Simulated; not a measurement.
# In2Sb4S8Br2, r2SCAN: a self-consistent calculation at fixed positions

Program: an electronic-structure code (development build), plane waves with its own PAW datasets. The cell matches entry 4001460 of the Crystallography Open Database, at 1.028 times its volume per atom.

## Input

Lengths are in Å, energies in eV and positions fractional. Keys for the starting density, mixing and convergence are left out.

```yaml
crystal:
  lattice:
    - [0.0, 3.903029, 0.0]
    - [10.182495, -1.951515, 0.0]
    - [-4.453612, 1.951515, -10.280106]
  atoms:
    - { symbol: In, position: [0.33668, 0.10714, 0.43378] }
    - { symbol: In, position: [0.66332, 0.89286, 0.56622] }
    - { symbol: Sb, position: [0.04659, 0.31008, 0.2169] }
    - { symbol: Sb, position: [0.95341, 0.68992, 0.7831] }
    - { symbol: Sb, position: [0.70494, 0.31292, 0.90304] }
    - { symbol: Sb, position: [0.29506, 0.68708, 0.09696] }
    - { symbol: S, position: [0.2123, 0.0764, 0.6518] }
    - { symbol: S, position: [0.7877, 0.9236, 0.3482] }
    - { symbol: S, position: [0.3195, 0.5075, 0.8685] }
    - { symbol: S, position: [0.6805, 0.4925, 0.1315] }
    - { symbol: S, position: [0.1013, 0.1779, 0.9753] }
    - { symbol: S, position: [0.8987, 0.8221, 0.0247] }
    - { symbol: S, position: [0.4634, 0.139, 0.2122] }
    - { symbol: S, position: [0.5366, 0.861, 0.7878] }
    - { symbol: Br, position: [0.89602, 0.32676, 0.53472] }
    - { symbol: Br, position: [0.10398, 0.67324, 0.46528] }
kpoints:
  mp_grid: { grid: [5, 2, 2], shift: [0.0, 0.0, 0.5] }
magnetization:
  spin_polarized: false
scf:
  occupations: { method: fermi_dirac }
  lower_state_search: "off"
hamiltonian:
  pseudopotentials: { kind: paw }
  xc: r2scan
basis:
  ecutwfc: 500
```

## Result

- Free energy: -50060.8690 eV per cell, -3128.8043 eV per atom (its zero depends on the PAW datasets)
- Energy extrapolated to zero smearing: -50060.8690 eV per cell
- Valence electrons: 148
- k-points at the start of the run: 10
- Spin: not polarised

Electrons near each atom are the smooth valence density's integral over a sphere (radii in Å: In 1.40, Sb 1.40, S 1.32, Br 1.40). The spheres may overlap, only waves up to 11 Å⁻¹ are summed, and the values aren't ionic charges.

| Atom | Electrons |
|---|---|
| In 1 | 11.33 |
| In 2 | 11.33 |
| Sb 3 | 12.89 |
| Sb 4 | 12.89 |
| Sb 5 | 12.86 |
| Sb 6 | 12.86 |
| S 7 | 5.32 |
| S 8 | 5.32 |
| S 9 | 5.29 |
| S 10 | 5.29 |
| S 11 | 5.28 |
| S 12 | 5.28 |
| S 13 | 5.28 |
| S 14 | 5.28 |
| Br 15 | 6.08 |
| Br 16 | 6.08 |

Long-wave Fourier components of the smooth valence density, as its integral over the cell times exp(-iG·r), in electrons:

| h k l | d, Å | Re | Im |
|---|---|---|---|
| 0 0 1 | 10.280 | 8.66 | 0.00 |
| 0 1 0 | 9.343 | 2.64 | 0.00 |
| 0 1 -1 | 8.895 | -11.9 | 0.00 |
| 0 1 1 | 5.853 | -41.5 | 0.00 |
| 0 1 -2 | 5.526 | -4.23 | 0.00 |
| 0 0 2 | 5.140 | 6.60 | 0.00 |
| 0 2 -1 | 5.082 | -14.0 | 0.00 |
| 0 2 0 | 4.672 | -27.2 | 0.00 |
| 0 2 -2 | 4.447 | 0.81 | 0.00 |
| 0 1 2 | 3.897 | 19.0 | 0.00 |
| 1 -1 1 | 3.812 | 8.75 | 0.00 |
| 1 0 0 | 3.812 | 8.75 | 0.00 |
| 0 1 -3 | 3.732 | -18.7 | 0.00 |
| 0 2 1 | 3.731 | -19.7 | 0.00 |

This state isn't known to be the ground state.
